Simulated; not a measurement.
# Ag2Zn2Li, a composed functional: a self-consistent calculation at fixed positions

Program: an electronic-structure code (development build), plane waves with its own PAW datasets. The cell is a slab in vacuum. It was generated, and needn't be a real material.

## Input

Lengths are in Å, energies in eV and positions fractional. Keys for the starting density, mixing and convergence are left out.

```yaml
crystal:
  lattice:
    - [4.111776, 0.0, 0.0]
    - [-0.01207, -3.928363, 0.0]
    - [0.0, 0.0, 17.218444]
  atoms:
    - { symbol: Ag, position: [0.67381, 0.279838, 0.260712] }
    - { symbol: Ag, position: [0.154464, 0.772016, 0.263641] }
    - { symbol: Zn, position: [0.647782, 0.741996, 0.174344] }
    - { symbol: Zn, position: [0.69257, 0.704827, 0.043181] }
    - { symbol: Li, position: [0.144695, 0.209021, 0.10515] }
kpoints:
  mp_grid: { grid: [5, 5, 1], shift: [0.5, 0.5, 0.0] }
magnetization:
  spin_polarized: false
scf:
  occupations: { method: fermi_dirac }
  lower_state_search: "off"
hamiltonian:
  pseudopotentials: { kind: paw }
  xc: { exchange: r2scan, correlation: pbe }
basis:
  ecutwfc: 500
```

## Result

- Free energy: -22059.6378 eV per cell, -4411.9276 eV per atom (its zero depends on the PAW datasets)
- Energy extrapolated to zero smearing: -22059.5926 eV per cell
- Valence electrons: 65
- k-points at the start of the run: 13
- Spin: not polarised

Electrons near each atom are the smooth valence density's integral over a sphere (radii in Å: Ag 1.40, Zn 1.40, Li 1.40). The spheres may overlap, only waves up to 11 Å⁻¹ are summed, and the values aren't ionic charges.

| Atom | Electrons |
|---|---|
| Ag 1 | 18.14 |
| Ag 2 | 18.09 |
| Zn 3 | 11.53 |
| Zn 4 | 10.99 |
| Li 5 | 2.42 |

Long-wave Fourier components of the smooth valence density, as its integral over the cell times exp(-iG·r), in electrons:

| h k l | d, Å | Re | Im |
|---|---|---|---|
| 0 0 1 | 17.218 | 16.3 | -52.8 |
| 0 0 2 | 8.609 | -31.7 | -12.3 |
| 0 0 3 | 5.739 | 3.29 | 24.3 |
| 0 0 4 | 4.305 | 28.8 | -9.60 |
| 1 0 0 | 4.112 | -6.34 | 16.1 |
| 1 0 1 | 3.999 | 4.10 | 14.8 |
| 1 0 -1 | 3.999 | -14.3 | 7.32 |
| 0 1 0 | 3.928 | -3.35 | 16.8 |
| 0 1 1 | 3.830 | 7.42 | 12.7 |
| 0 1 -1 | 3.830 | -12.1 | 9.66 |
| 1 0 2 | 3.710 | 8.74 | 7.33 |
| 1 0 -2 | 3.710 | -10.1 | -3.81 |
| 0 1 2 | 3.574 | 8.60 | 2.85 |
| 0 1 -2 | 3.574 | -10.8 | 0.46 |

This state isn't known to be the ground state.
